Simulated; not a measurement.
# Cs2Fe4S6, a composed functional +U: a self-consistent calculation at fixed positions

Program: an electronic-structure code (development build), plane waves with its own PAW datasets. The cell is strained, with displaced atoms. It was generated, and needn't be a real material.

## Input

Lengths are in Å, energies in eV and positions fractional. Keys for the starting density, mixing and convergence are left out.

```yaml
crystal:
  lattice:
    - [4.897587, 5.770535, 0.056394]
    - [5.085721, -5.925156, -0.256939]
    - [0.115491, -0.148299, -5.476294]
  atoms:
    - { symbol: Cs, position: [0.660978, 0.329839, 0.786531] }
    - { symbol: Cs, position: [0.333943, 0.680045, 0.227184] }
    - { symbol: Fe, position: [0.874035, 0.857073, 0.042101] }
    - { symbol: Fe, position: [0.144264, 0.145273, 0.493366] }
    - { symbol: Fe, position: [0.156962, 0.166154, 0.022096] }
    - { symbol: Fe, position: [0.853435, 0.868796, 0.529204] }
    - { symbol: S, position: [0.106817, 0.887419, 0.774352] }
    - { symbol: S, position: [0.870623, 0.114074, 0.237869] }
    - { symbol: S, position: [0.618045, 0.867611, 0.752637] }
    - { symbol: S, position: [0.406511, 0.1784, 0.25541] }
    - { symbol: S, position: [0.843528, 0.617484, 0.220311] }
    - { symbol: S, position: [0.183795, 0.399172, 0.770298] }
kpoints:
  mp_grid: { grid: [3, 3, 4], shift: [0.0, 0.5, 0.5] }
magnetization:
  spin_polarized: false
scf:
  occupations: { method: fermi_dirac }
  lower_state_search: "off"
hamiltonian:
  pseudopotentials: { kind: paw }
  xc:
    exchange: { pbe: { weight: 1.0, kappa: 0.636, mu: 0.1907 } }
    correlation: lyp
  hubbard:
    projectors: all-electron-ortho-atomic
    sites: [{ species: Fe, l: d, u_eff: 2.82 }]
basis:
  ecutwfc: 420
```

## Result

- Free energy: -34514.4456 eV per cell, -2876.2038 eV per atom (its zero depends on the PAW datasets)
- Energy extrapolated to zero smearing: -34514.2912 eV per cell
- Valence electrons: 118
- k-points at the start of the run: 18
- Spin: not polarised

Electrons near each atom are the smooth valence density's integral over a sphere (radii in Å: Cs 1.40, Fe 1.40, S 1.32). The spheres may overlap, only waves up to 11 Å⁻¹ are summed, and the values aren't ionic charges.

| Atom | Electrons |
|---|---|
| Cs 1 | 6.68 |
| Cs 2 | 6.67 |
| Fe 3 | 16.00 |
| Fe 4 | 15.45 |
| Fe 5 | 15.71 |
| Fe 6 | 15.69 |
| S 7 | 5.32 |
| S 8 | 5.29 |
| S 9 | 5.25 |
| S 10 | 5.25 |
| S 11 | 5.33 |
| S 12 | 5.23 |

Eigenvalues of the Hubbard occupation matrices (for one spin):

- Fe 3 3d: 0.43 0.52 0.71 0.86 0.93
- Fe 4 3d: 0.32 0.45 0.82 0.89 0.95
- Fe 5 3d: 0.42 0.48 0.75 0.86 0.92
- Fe 6 3d: 0.40 0.48 0.77 0.86 0.93

Long-wave Fourier components of the smooth valence density, as its integral over the cell times exp(-iG·r), in electrons:

| h k l | d, Å | Re | Im |
|---|---|---|---|
| 0 1 0 | 7.699 | 35.3 | -2.38 |
| 1 0 0 | 7.475 | 34.0 | -1.10 |
| 1 -1 0 | 5.840 | 54.3 | 0.55 |
| 0 0 1 | 5.467 | 4.39 | -3.77 |
| 1 1 0 | 4.987 | -10.1 | 5.08 |
| 0 1 1 | 4.603 | -2.54 | -1.56 |
| 1 0 -1 | 4.421 | 3.27 | 0.95 |
| 1 0 1 | 4.404 | -2.03 | -3.64 |
| 0 1 -1 | 4.325 | -4.51 | 1.17 |
| 1 -1 -1 | 4.101 | -0.74 | 0.06 |
| 1 -1 1 | 3.890 | -1.26 | -5.25 |
| 0 2 0 | 3.849 | -18.9 | 2.75 |
| 1 1 1 | 3.760 | -2.34 | 1.68 |
| 2 0 0 | 3.737 | -17.0 | 1.26 |

This state isn't known to be the ground state.
